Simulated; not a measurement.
# K2NiC2, PBE: a self-consistent calculation at fixed positions

Program: an electronic-structure code (development build), plane waves with its own PAW datasets. The cell is a known structure type with other elements put in, at an estimated volume. It was generated, and needn't be a real material.

## Input

Lengths are in Å, energies in eV and positions fractional. Keys for the starting density, mixing and convergence are left out.

```yaml
crystal:
  lattice:
    - [0.0, 3.909199, 0.0]
    - [3.909199, 0.0, 0.0]
    - [1.9546, 1.9546, -6.348394]
  atoms:
    - { symbol: K, position: [0.6574, 0.6574, 0.6852] }
    - { symbol: K, position: [0.3426, 0.3426, 0.3148] }
    - { symbol: Ni, position: [0.0, 0.0, 0.0] }
    - { symbol: C, position: [0.8686, 0.8686, 0.2628] }
    - { symbol: C, position: [0.1314, 0.1314, 0.7372] }
kpoints:
  mp_grid: { grid: [5, 5, 3], shift: [0.0, 0.0, 0.0] }
magnetization:
  spin_polarized: false
scf:
  occupations: { method: fermi_dirac }
  lower_state_search: "off"
hamiltonian:
  pseudopotentials: { kind: paw }
  xc: pbe
basis:
  ecutwfc: 420
```

## Result

- Free energy: -9409.1174 eV per cell, -1881.8235 eV per atom (its zero depends on the PAW datasets)
- Energy extrapolated to zero smearing: -9408.9986 eV per cell
- Valence electrons: 44
- k-points at the start of the run: 24
- Spin: not polarised

Electrons near each atom are the smooth valence density's integral over a sphere (radii in Å: K 1.40, Ni 1.38, C 1.06). The spheres may overlap, only waves up to 11 Å⁻¹ are summed, and the values aren't ionic charges.

| Atom | Electrons |
|---|---|
| K 1 | 7.95 |
| K 2 | 7.95 |
| Ni 3 | 18.56 |
| C 4 | 3.65 |
| C 5 | 3.65 |

Long-wave Fourier components of the smooth valence density, as its integral over the cell times exp(-iG·r), in electrons:

| h k l | d, Å | Re | Im |
|---|---|---|---|
| 0 0 1 | 6.348 | 10.2 | 0.00 |
| 0 1 0 | 3.736 | 12.1 | 0.00 |
| 0 1 1 | 3.736 | 12.1 | 0.00 |
| 1 0 0 | 3.736 | 12.1 | 0.00 |
| 1 0 1 | 3.736 | 12.1 | 0.00 |
| 0 0 2 | 3.174 | 1.73 | 0.00 |
| 0 1 2 | 2.872 | 19.3 | 0.00 |
| 0 1 -1 | 2.872 | 19.3 | 0.00 |
| 1 0 2 | 2.872 | 19.3 | 0.00 |
| 1 0 -1 | 2.872 | 19.3 | 0.00 |
| 1 -1 0 | 2.764 | 26.5 | 0.00 |
| 1 1 1 | 2.764 | 26.5 | 0.00 |
| 1 1 2 | 2.534 | 8.54 | 0.00 |
| 1 -1 1 | 2.534 | 8.54 | 0.00 |

This state isn't known to be the ground state.
